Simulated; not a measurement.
# ScGa2, a composed functional: a self-consistent calculation at fixed positions

Program: an electronic-structure code (development build), plane waves with its own PAW datasets. The cell is a known structure type with other elements put in, at an estimated volume. It was generated, and needn't be a real material.

## Input

Lengths are in Å, energies in eV and positions fractional. Keys for the starting density, mixing and convergence are left out.

```yaml
crystal:
  lattice:
    - [1.906622, 3.302363, 0.0]
    - [-1.906622, 3.302363, 0.0]
    - [0.0, 0.0, 4.032037]
  atoms:
    - { symbol: Sc, position: [0.0, 0.0, 0.0] }
    - { symbol: Ga, position: [0.3333, 0.3334, 0.5] }
    - { symbol: Ga, position: [0.6666, 0.6667, 0.5] }
kpoints:
  mp_grid: { grid: [5, 5, 5], shift: [0.0, 0.0, 0.0] }
magnetization:
  spin_polarized: false
scf:
  occupations: { method: fermi_dirac, width: 0.012 }
  lower_state_search: "off"
hamiltonian:
  pseudopotentials: { kind: paw }
  xc: { exchange: pbe, correlation: pbe }
basis:
  ecutwfc: 420
```

## Result

- Free energy: -9702.6200 eV per cell, -3234.2067 eV per atom (its zero depends on the PAW datasets)
- Energy extrapolated to zero smearing: -9702.6196 eV per cell
- Valence electrons: 37
- k-points at the start of the run: 27
- Spin: not polarised

Electrons near each atom are the smooth valence density's integral over a sphere (radii in Å: Sc 1.40, Ga 1.40). The spheres may overlap, only waves up to 11 Å⁻¹ are summed, and the values aren't ionic charges.

| Atom | Electrons |
|---|---|
| Sc 1 | 9.50 |
| Ga 2 | 12.81 |
| Ga 3 | 12.81 |

Long-wave Fourier components of the smooth valence density, as the integral over the cell of the density times exp(-iG·r), in electrons:

| h k l | d, Å | Re | Im |
|---|---|---|---|
| 0 0 1 | 4.032 | -13.1 | 0.00 |
| 1 0 0 | 3.302 | -2.82 | 0.00 |
| 0 1 0 | 3.302 | -2.82 | 0.00 |
| 1 1 0 | 3.302 | -2.81 | 0.00 |
| 0 1 1 | 2.555 | 13.7 | 0.00 |
| 0 1 -1 | 2.555 | 13.7 | 0.00 |
| 1 0 1 | 2.555 | 13.7 | 0.00 |
| 1 0 -1 | 2.555 | 13.7 | 0.00 |
| 1 1 1 | 2.555 | 13.7 | 0.00 |
| 1 1 -1 | 2.555 | 13.7 | 0.00 |
| 0 0 2 | 2.016 | 18.0 | 0.00 |
| 1 -1 0 | 1.907 | 17.0 | 0.01 |
| 2 1 0 | 1.907 | 17.0 | 0.00 |
| 1 2 0 | 1.907 | 17.0 | 0.00 |

This state isn't known to be the ground state.
